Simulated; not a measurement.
# Br2Lu2O2, BLYP: a self-consistent calculation at fixed positions

Program: an electronic-structure code (development build), plane waves with its own PAW datasets. The cell is a crystal's, with a point defect. It was generated, and needn't be a real material.

## Input

Lengths are in Å, energies in eV and positions fractional. Keys for the starting density, mixing and convergence are left out.

```yaml
crystal:
  lattice:
    - [3.630191, 0.012656, -0.001855]
    - [0.012656, 3.673312, -0.008716]
    - [-0.004117, -0.019341, 8.145339]
  atoms:
    - { symbol: Br, position: [0.796902, 0.749903, 0.400217] }
    - { symbol: Lu, position: [0.251796, 0.247269, 0.643033] }
    - { symbol: Lu, position: [0.225826, 0.299521, 0.187353] }
    - { symbol: Br, position: [0.838031, 0.7296, 0.837139] }
    - { symbol: O, position: [0.704113, 0.289075, 0.480146] }
    - { symbol: O, position: [0.264061, 0.76494, 0.510033] }
kpoints:
  mp_grid: { grid: [5, 5, 3], shift: [0.5, 0.0, 0.0] }
magnetization:
  spin_polarized: false
scf:
  occupations: { method: fermi_dirac, width: 0.0304 }
  lower_state_search: "off"
hamiltonian:
  pseudopotentials: { kind: paw }
  xc: blyp
basis:
  ecutwfc: 420
```

## Result

- Free energy: -36236.9545 eV per cell, -6039.4924 eV per atom (its zero depends on the PAW datasets)
- Energy extrapolated to zero smearing: -36236.9498 eV per cell
- Valence electrons: 76
- k-points at the start of the run: 38
- Spin: not polarised

Electrons near each atom are the smooth valence density's integral over a sphere (radii in Å: Br 1.40, Lu 1.40, O 0.95). The spheres may overlap, only waves up to 11 Å⁻¹ are summed, and the values aren't ionic charges.

| Atom | Electrons |
|---|---|
| Br 1 | 6.93 |
| Lu 2 | 23.25 |
| Lu 3 | 22.79 |
| Br 4 | 6.18 |
| O 5 | 5.83 |
| O 6 | 5.87 |

Long-wave Fourier components of the smooth valence density, as the integral over the cell of the density times exp(-iG·r), in electrons:

| h k l | d, Å | Re | Im |
|---|---|---|---|
| 0 0 1 | 8.145 | -18.9 | -2.03 |
| 0 0 2 | 4.073 | -9.26 | -25.1 |
| 0 1 0 | 3.673 | -6.69 | -29.2 |
| 1 0 0 | 3.630 | 3.89 | -31.0 |
| 0 1 -1 | 3.354 | 1.62 | -1.49 |
| 0 1 1 | 3.342 | -5.36 | 8.82 |
| 1 0 -1 | 3.317 | 5.07 | 5.32 |
| 1 0 1 | 3.314 | 1.11 | 2.22 |
| 0 1 -2 | 2.734 | 32.7 | 11.6 |
| 0 1 2 | 2.721 | -26.4 | 16.9 |
| 0 0 3 | 2.715 | -9.98 | 10.8 |
| 1 0 -2 | 2.711 | 28.7 | 14.3 |
| 1 0 2 | 2.708 | -36.1 | 14.3 |
| 1 1 0 | 2.591 | -26.8 | 3.26 |

This state isn't known to be the ground state.
